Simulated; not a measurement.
# O3LaV, r2SCAN0: a self-consistent calculation at fixed positions

Program: an electronic-structure code (development build), plane waves with its own PAW datasets. The cell matches entry 4124856 of the Crystallography Open Database, at 0.970 times its volume per atom.

## Input

Lengths are in Å, energies in eV and positions fractional. Keys for the starting density, mixing and convergence are left out.

```yaml
crystal:
  lattice:
    - [3.87003367, 0.0, 0.0]
    - [0.0, 3.87003367, 0.0]
    - [0.0, 0.0, 3.87003367]
  atoms:
    - { symbol: O, position: [0.5, 0.5, 0.0] }
    - { symbol: O, position: [0.0, 0.5, 0.5] }
    - { symbol: O, position: [0.5, 0.0, 0.5] }
    - { symbol: La, position: [0.0, 0.0, 0.0] }
    - { symbol: V, position: [0.5, 0.5, 0.5], spin: 2.0 }
kpoints:
  mp_grid: { grid: [5, 5, 5], shift: [0, 0, 0] }
magnetization:
  spin_polarized: true
scf:
  occupations: { method: fermi_dirac }
hamiltonian:
  pseudopotentials: { kind: paw }
  xc: r2scan0
basis:
  ecutwfc: 500
```

## Result

- Free energy: -10893.2872 eV per cell, -2178.6574 eV per atom (its zero depends on the PAW datasets)
- Energy extrapolated to zero smearing: -10893.2872 eV per cell
- Valence electrons: 42
- k-points at the start of the run: 10
- Spin: collinear
- Total spin moment of the cell: about 2.0 μB

Electrons near each atom are the smooth valence density's integral over a sphere (radii in Å: O 0.95, La 1.40, V 1.40). The spheres may overlap, only waves up to 11 Å⁻¹ are summed, and the values aren't ionic charges. The spin moments are the program's own, from other spheres that don't overlap.

| Atom | Electrons | Spin moment, μB |
|---|---|---|
| O 1 | 5.84 | 0.03 |
| O 2 | 5.84 | 0.03 |
| O 3 | 5.84 | 0.03 |
| La 4 | 8.02 | 0.01 |
| V 5 | 13.48 | 1.48 |

Long-wave Fourier components of the smooth valence density, as the integral over the cell of the density times exp(-iG·r), in electrons:

| h k l | d, Å | Re | Im |
|---|---|---|---|
| 0 0 1 | 3.870 | -9.16 | 0.00 |
| 0 1 0 | 3.870 | -9.16 | 0.00 |
| 1 0 0 | 3.870 | -9.16 | 0.00 |
| 0 1 1 | 2.736 | 6.82 | 0.00 |
| 0 1 -1 | 2.736 | 6.72 | 0.00 |
| 1 0 1 | 2.736 | 6.72 | 0.00 |
| 1 0 -1 | 2.736 | 6.82 | 0.00 |
| 1 1 0 | 2.736 | 6.72 | 0.00 |
| 1 -1 0 | 2.736 | 6.82 | 0.00 |
| 1 1 1 | 2.234 | 6.26 | 0.00 |
| 1 1 -1 | 2.234 | 6.26 | 0.00 |
| 1 -1 1 | 2.234 | 6.26 | 0.00 |
| 1 -1 -1 | 2.234 | 6.17 | 0.00 |
| 0 0 2 | 1.935 | 15.5 | 0.00 |

This state isn't known to be the ground state. A hybrid can settle in a wrong state on a partly filled d or f shell, so these values are doubtful.
